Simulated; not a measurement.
# Te6CdPd, PBE: a self-consistent calculation at fixed positions

Program: an electronic-structure code (development build), plane waves with its own PAW datasets. The cell is a known structure type with other elements put in, at an estimated volume. It was generated, and needn't be a real material.

## Input

Lengths are in Å, energies in eV and positions fractional. Keys for the starting density, mixing and convergence are left out.

```yaml
crystal:
  lattice:
    - [6.821012, 0.0, 0.0]
    - [-3.410506, 5.907171, 0.0]
    - [-3.410506, 1.969057, 6.44058]
  atoms:
    - { symbol: Te, position: [0.25, 0.083, 0.751] }
    - { symbol: Te, position: [0.917, 0.416, 0.751] }
    - { symbol: Te, position: [0.584, 0.75, 0.751] }
    - { symbol: Te, position: [0.75, 0.917, 0.249] }
    - { symbol: Te, position: [0.083, 0.584, 0.249] }
    - { symbol: Te, position: [0.416, 0.25, 0.249] }
    - { symbol: Cd, position: [0.5, 0.5, 0.5] }
    - { symbol: Pd, position: [0.0, 0.0, 0.0] }
kpoints:
  mp_grid: { grid: [3, 3, 3], shift: [0.0, 0.0, 0.0] }
magnetization:
  spin_polarized: false
scf:
  occupations: { method: fermi_dirac, width: 0.0565 }
  lower_state_search: "off"
hamiltonian:
  pseudopotentials: { kind: paw }
  xc: pbe
basis:
  ecutwfc: 420
```

## Result

- Free energy: -57105.1436 eV per cell, -7138.1429 eV per atom (its zero depends on the PAW datasets)
- Energy extrapolated to zero smearing: -57105.1033 eV per cell
- Valence electrons: 134
- k-points at the start of the run: 6
- Spin: not polarised

Electrons near each atom are the smooth valence density's integral over a sphere (radii in Å: Te 1.40, Cd 1.40, Pd 1.40). The spheres may overlap, only waves up to 11 Å⁻¹ are summed, and the values aren't ionic charges.

| Atom | Electrons |
|---|---|
| Te 1 | 13.92 |
| Te 2 | 13.92 |
| Te 3 | 13.92 |
| Te 4 | 13.92 |
| Te 5 | 13.92 |
| Te 6 | 13.92 |
| Cd 7 | 18.93 |
| Pd 8 | 17.22 |

Long-wave Fourier components of the smooth valence density, as its integral over the cell times exp(-iG·r), in electrons:

| h k l | d, Å | Re | Im |
|---|---|---|---|
| 0 0 1 | 6.441 | -1.32 | 0.00 |
| 0 1 0 | 5.649 | -1.74 | 0.00 |
| 1 0 0 | 5.649 | -1.74 | 0.00 |
| 1 -1 -1 | 5.649 | -1.74 | 0.00 |
| 0 1 1 | 5.040 | 32.2 | 0.00 |
| 1 0 -1 | 5.040 | 32.2 | 0.00 |
| 1 -1 0 | 5.040 | 32.2 | 0.00 |
| 1 -1 -2 | 3.739 | 28.5 | 0.00 |
| 0 1 -1 | 3.739 | 28.5 | 0.00 |
| 1 0 1 | 3.739 | 28.5 | 0.00 |
| 1 1 0 | 3.410 | -3.73 | 0.00 |
| 1 -2 -1 | 3.410 | -3.73 | 0.00 |
| 2 -1 -1 | 3.410 | -3.73 | 0.00 |
| 0 1 2 | 3.234 | -1.87 | 0.00 |

This state isn't known to be the ground state.
